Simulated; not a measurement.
# Bi2Fe2S6, r2SCAN: a self-consistent calculation at fixed positions

Program: an electronic-structure code (development build), plane waves with its own PAW datasets. The cell is a known structure type with other elements put in, at an estimated volume. It was generated, and needn't be a real material.

## Input

Lengths are in Å, energies in eV and positions fractional. Keys for the starting density, mixing and convergence are left out.

```yaml
crystal:
  lattice:
    - [3.90947087, 0.0, 0.0]
    - [1.95473543, -5.97328525, 0.0]
    - [0.0, 0.0, -8.95077405]
  atoms:
    - { symbol: Bi, position: [0.7554, 0.4892, 0.75] }
    - { symbol: Bi, position: [0.2446, 0.5108, 0.25] }
    - { symbol: Fe, position: [0.0, 0.0, 0.0] }
    - { symbol: Fe, position: [0.0, 0.0, 0.5] }
    - { symbol: S, position: [0.35825, 0.2835, 0.94272] }
    - { symbol: S, position: [0.64175, 0.7165, 0.44272] }
    - { symbol: S, position: [0.64175, 0.7165, 0.05728] }
    - { symbol: S, position: [0.35825, 0.2835, 0.55728] }
    - { symbol: S, position: [0.08297, 0.83406, 0.75] }
    - { symbol: S, position: [0.91703, 0.16594, 0.25] }
kpoints:
  mp_grid: { grid: [5, 3, 2], shift: [0.0, 0.5, 0.5] }
magnetization:
  spin_polarized: false
scf:
  occupations: { method: fermi_dirac }
  lower_state_search: "off"
hamiltonian:
  pseudopotentials: { kind: paw }
  xc: r2scan
basis:
  ecutwfc: 500
```

## Result

- Free energy: -39228.5197 eV per cell, -3922.8520 eV per atom (its zero depends on the PAW datasets)
- Energy extrapolated to zero smearing: -39228.3424 eV per cell
- Valence electrons: 98
- k-points at the start of the run: 8
- Spin: not polarised

Electrons near each atom are the smooth valence density's integral over a sphere (radii in Å: Bi 1.40, Fe 1.40, S 1.32). The spheres may overlap, only waves up to 11 Å⁻¹ are summed, and the values aren't ionic charges.

| Atom | Electrons |
|---|---|
| Bi 1 | 12.56 |
| Bi 2 | 12.56 |
| Fe 3 | 15.20 |
| Fe 4 | 15.20 |
| S 5 | 5.21 |
| S 6 | 5.21 |
| S 7 | 5.21 |
| S 8 | 5.21 |
| S 9 | 5.25 |
| S 10 | 5.25 |

Long-wave Fourier components of the smooth valence density, as its integral over the cell times exp(-iG·r), in electrons:

| h k l | d, Å | Re | Im |
|---|---|---|---|
| 0 1 0 | 5.973 | 5.28 | 0.00 |
| 0 1 1 | 4.968 | -0.04 | 0.00 |
| 0 1 -1 | 4.968 | 0.04 | 0.00 |
| 0 0 2 | 4.475 | 9.67 | 0.00 |
| 1 0 0 | 3.716 | 22.9 | 0.00 |
| 1 1 0 | 3.716 | 22.9 | 0.00 |
| 0 1 2 | 3.582 | 37.5 | 0.00 |
| 0 1 -2 | 3.582 | 37.5 | 0.00 |
| 1 0 1 | 3.432 | -11.0 | 0.00 |
| 1 0 -1 | 3.432 | 11.0 | 0.00 |
| 1 1 1 | 3.432 | 11.0 | 0.00 |
| 1 1 -1 | 3.432 | -11.0 | 0.00 |
| 0 2 0 | 2.987 | 26.1 | 0.00 |
| 1 0 2 | 2.859 | 13.0 | 0.00 |

This state isn't known to be the ground state.
